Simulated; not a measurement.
# Li2GeSeO6, a composed functional: a self-consistent calculation at fixed positions

Program: an electronic-structure code (development build), plane waves with its own PAW datasets. The cell is a known structure type with other elements put in, at an estimated volume. It was generated, and needn't be a real material.

## Input

Lengths are in Å, energies in eV and positions fractional. Keys for the starting density, mixing and convergence are left out.

```yaml
crystal:
  lattice:
    - [2.421741, 4.194576, 0.0]
    - [-2.421741, 4.194576, 0.0]
    - [0.0, -2.796384, 4.632457]
  atoms:
    - { symbol: Li, position: [0.30167, 0.30167, 0.90501] }
    - { symbol: Li, position: [0.03233, 0.03233, 0.09699] }
    - { symbol: Ge, position: [0.50701, 0.50701, 0.52103] }
    - { symbol: Se, position: [0.82695, 0.82695, 0.48085] }
    - { symbol: O, position: [0.873, 0.617, 0.725] }
    - { symbol: O, position: [0.235, 0.873, 0.725] }
    - { symbol: O, position: [0.617, 0.235, 0.725] }
    - { symbol: O, position: [0.103, 0.455, 0.275] }
    - { symbol: O, position: [0.717, 0.103, 0.275] }
    - { symbol: O, position: [0.455, 0.717, 0.275] }
kpoints:
  mp_grid: { grid: [5, 5, 4], shift: [0.5, 0.5, 0.0] }
magnetization:
  spin_polarized: false
scf:
  occupations: { method: fermi_dirac }
  lower_state_search: "off"
hamiltonian:
  pseudopotentials: { kind: paw }
  xc:
    exchange: { pbe: { weight: 1.0, kappa: 1.234, mu: 0.2728 } }
    correlation: lyp
basis:
  ecutwfc: 420
```

## Result

- Free energy: -13681.0038 eV per cell, -1368.1004 eV per atom (its zero depends on the PAW datasets)
- Energy extrapolated to zero smearing: -13681.0038 eV per cell
- Valence electrons: 72
- k-points at the start of the run: 51
- Spin: not polarised

Electrons near each atom are the smooth valence density's integral over a sphere (radii in Å: Li 1.40, Ge 1.40, Se 1.40, O 0.95). The spheres may overlap, only waves up to 11 Å⁻¹ are summed, and the values aren't ionic charges.

| Atom | Electrons |
|---|---|
| Li 1 | 3.35 |
| Li 2 | 3.42 |
| Ge 3 | 15.13 |
| Se 4 | 16.74 |
| O 5 | 5.81 |
| O 6 | 5.81 |
| O 7 | 5.81 |
| O 8 | 5.80 |
| O 9 | 5.80 |
| O 10 | 5.80 |

Long-wave Fourier components of the smooth valence density, as its integral over the cell times exp(-iG·r), in electrons:

| h k l | d, Å | Re | Im |
|---|---|---|---|
| 0 0 1 | 4.633 | -25.4 | -0.04 |
| 0 1 0 | 4.016 | -5.33 | 11.3 |
| 1 0 0 | 4.016 | -5.33 | 11.3 |
| 1 1 -1 | 4.016 | -5.33 | -11.3 |
| 0 1 -1 | 3.591 | 5.65 | -11.4 |
| 1 0 -1 | 3.591 | 5.65 | -11.4 |
| 1 1 0 | 3.591 | 5.65 | 11.4 |
| 0 1 1 | 2.676 | 6.03 | -12.2 |
| 1 0 1 | 2.676 | 6.03 | -12.2 |
| 1 1 -2 | 2.676 | 6.03 | 12.2 |
| 1 -1 0 | 2.422 | 9.93 | 0.08 |
| 1 2 -1 | 2.422 | 9.93 | 0.08 |
| 2 1 -1 | 2.422 | 9.93 | -0.08 |
| 0 1 -2 | 2.317 | -2.19 | 4.94 |

This state isn't known to be the ground state.
